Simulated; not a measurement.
# Si2TbAu2, r2SCAN: a self-consistent calculation at fixed positions

Program: an electronic-structure code (development build), plane waves with its own PAW datasets. The cell is a known structure type with other elements put in, then strained and with its atoms displaced. It was generated, and needn't be a real material.

## Input

Lengths are in Å, energies in eV and positions fractional. Keys for the starting density, mixing and convergence are left out.

```yaml
crystal:
  lattice:
    - [-0.002602, 4.231912, 0.001302]
    - [4.261396, -0.002602, -0.005847]
    - [2.136431, 2.113088, -5.05399]
  atoms:
    - { symbol: Si, position: [0.415381, 0.398303, 0.222842] }
    - { symbol: Si, position: [0.602571, 0.614068, 0.798465] }
    - { symbol: Tb, position: [0.035303, 0.014161, 0.974535] }
    - { symbol: Au, position: [0.738401, 0.231583, 0.507249] }
    - { symbol: Au, position: [0.227465, 0.780329, 0.497874] }
kpoints:
  mp_grid: { grid: [5, 5, 4], shift: [0.5, 0.5, 0.5] }
magnetization:
  spin_polarized: false
scf:
  occupations: { method: fermi_dirac, width: 0.0403 }
  lower_state_search: standard
hamiltonian:
  pseudopotentials: { kind: paw }
  xc: r2scan
basis:
  ecutwfc: 500
```

## Result

- Free energy: -37559.1494 eV per cell, -7511.8299 eV per atom (its zero depends on the PAW datasets)
- Energy extrapolated to zero smearing: -37559.1385 eV per cell
- Valence electrons: 65
- k-points at the start of the run: 50
- Spin: not polarised

Electrons near each atom are the smooth valence density's integral over a sphere (radii in Å: Si 1.40, Tb 1.40, Au 1.40). The spheres may overlap, only waves up to 11 Å⁻¹ are summed, and the values aren't ionic charges.

| Atom | Electrons |
|---|---|
| Si 1 | 3.77 |
| Si 2 | 3.74 |
| Tb 3 | 16.78 |
| Au 4 | 18.10 |
| Au 5 | 18.09 |

Long-wave Fourier components of the smooth valence density, as its integral over the cell times exp(-iG·r), in electrons:

| h k l | d, Å | Re | Im |
|---|---|---|---|
| 0 0 1 | 5.052 | -15.2 | 2.90 |
| 0 1 1 | 3.930 | 7.20 | 1.50 |
| 0 1 0 | 3.922 | 15.0 | -1.26 |
| 1 0 0 | 3.904 | 11.2 | -2.76 |
| 1 0 1 | 3.902 | 9.12 | -0.68 |
| 1 -1 0 | 3.005 | -9.25 | -4.94 |
| 1 1 1 | 3.001 | -9.82 | -3.38 |
| 0 1 2 | 2.646 | 12.5 | 2.19 |
| 0 1 -1 | 2.639 | 6.80 | -2.48 |
| 1 0 -1 | 2.636 | 9.90 | -3.88 |
| 1 0 2 | 2.634 | 12.8 | 1.08 |
| 1 -1 -1 | 2.585 | 29.9 | 0.29 |
| 1 1 2 | 2.582 | 30.5 | 0.81 |
| 1 -1 1 | 2.580 | 29.9 | 2.80 |

This state isn't known to be the ground state.
